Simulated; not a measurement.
# Ge2Se2, RPBE: a self-consistent calculation at fixed positions

Program: an electronic-structure code (development build), plane waves with its own PAW datasets. The cell is a known structure type with other elements put in, at an estimated volume. It was generated, and needn't be a real material.

## Input

Lengths are in Å, energies in eV and positions fractional. Keys for the starting density, mixing and convergence are left out.

```yaml
crystal:
  lattice:
    - [3.509656, 0.0, 0.0]
    - [-1.754828, 3.039454, 0.0]
    - [0.0, 0.0, 6.787392]
  atoms:
    - { symbol: Ge, position: [0.3333, 0.6667, 0.25] }
    - { symbol: Ge, position: [0.6666, 0.3333, 0.75] }
    - { symbol: Se, position: [0.0, 0.0, 0.0] }
    - { symbol: Se, position: [0.0, 0.0, 0.5] }
kpoints:
  mp_grid: { grid: [6, 6, 3], shift: [0.0, 0.0, 0.0] }
magnetization:
  spin_polarized: false
scf:
  occupations: { method: methfessel_paxton, width: 0.1888 }
  lower_state_search: "off"
hamiltonian:
  pseudopotentials: { kind: paw }
  xc: rpbe
basis:
  ecutwfc: 420
```

## Result

- Free energy: -19550.6301 eV per cell, -4887.6575 eV per atom (its zero depends on the PAW datasets)
- Energy extrapolated to zero smearing: -19550.6281 eV per cell
- Valence electrons: 60
- k-points at the start of the run: 26
- Spin: not polarised

Electrons near each atom are the smooth valence density's integral over a sphere (radii in Å: Ge 1.40, Se 1.40). The spheres may overlap, only waves up to 11 Å⁻¹ are summed, and the values aren't ionic charges.

| Atom | Electrons |
|---|---|
| Ge 1 | 12.89 |
| Ge 2 | 12.89 |
| Se 3 | 15.22 |
| Se 4 | 15.22 |

Long-wave Fourier components of the smooth valence density, as its integral over the cell times exp(-iG·r), in electrons:

| h k l | d, Å | Re | Im |
|---|---|---|---|
| 0 0 2 | 3.394 | 2.93 | 0.00 |
| 0 1 0 | 3.039 | 12.3 | 0.00 |
| 1 0 0 | 3.039 | 12.3 | 0.00 |
| 1 -1 0 | 3.039 | 12.3 | 0.00 |
| 0 1 1 | 2.774 | 16.0 | 0.00 |
| 0 1 -1 | 2.774 | -16.0 | 0.00 |
| 1 0 1 | 2.774 | -16.0 | 0.00 |
| 1 0 -1 | 2.774 | 16.0 | 0.00 |
| 1 -1 1 | 2.774 | 16.0 | 0.00 |
| 1 -1 -1 | 2.774 | -16.0 | 0.00 |
| 0 1 2 | 2.264 | 25.5 | 0.00 |
| 0 1 -2 | 2.264 | 25.5 | 0.00 |
| 1 0 2 | 2.264 | 25.5 | 0.00 |
| 1 0 -2 | 2.264 | 25.5 | 0.00 |

This state isn't known to be the ground state.
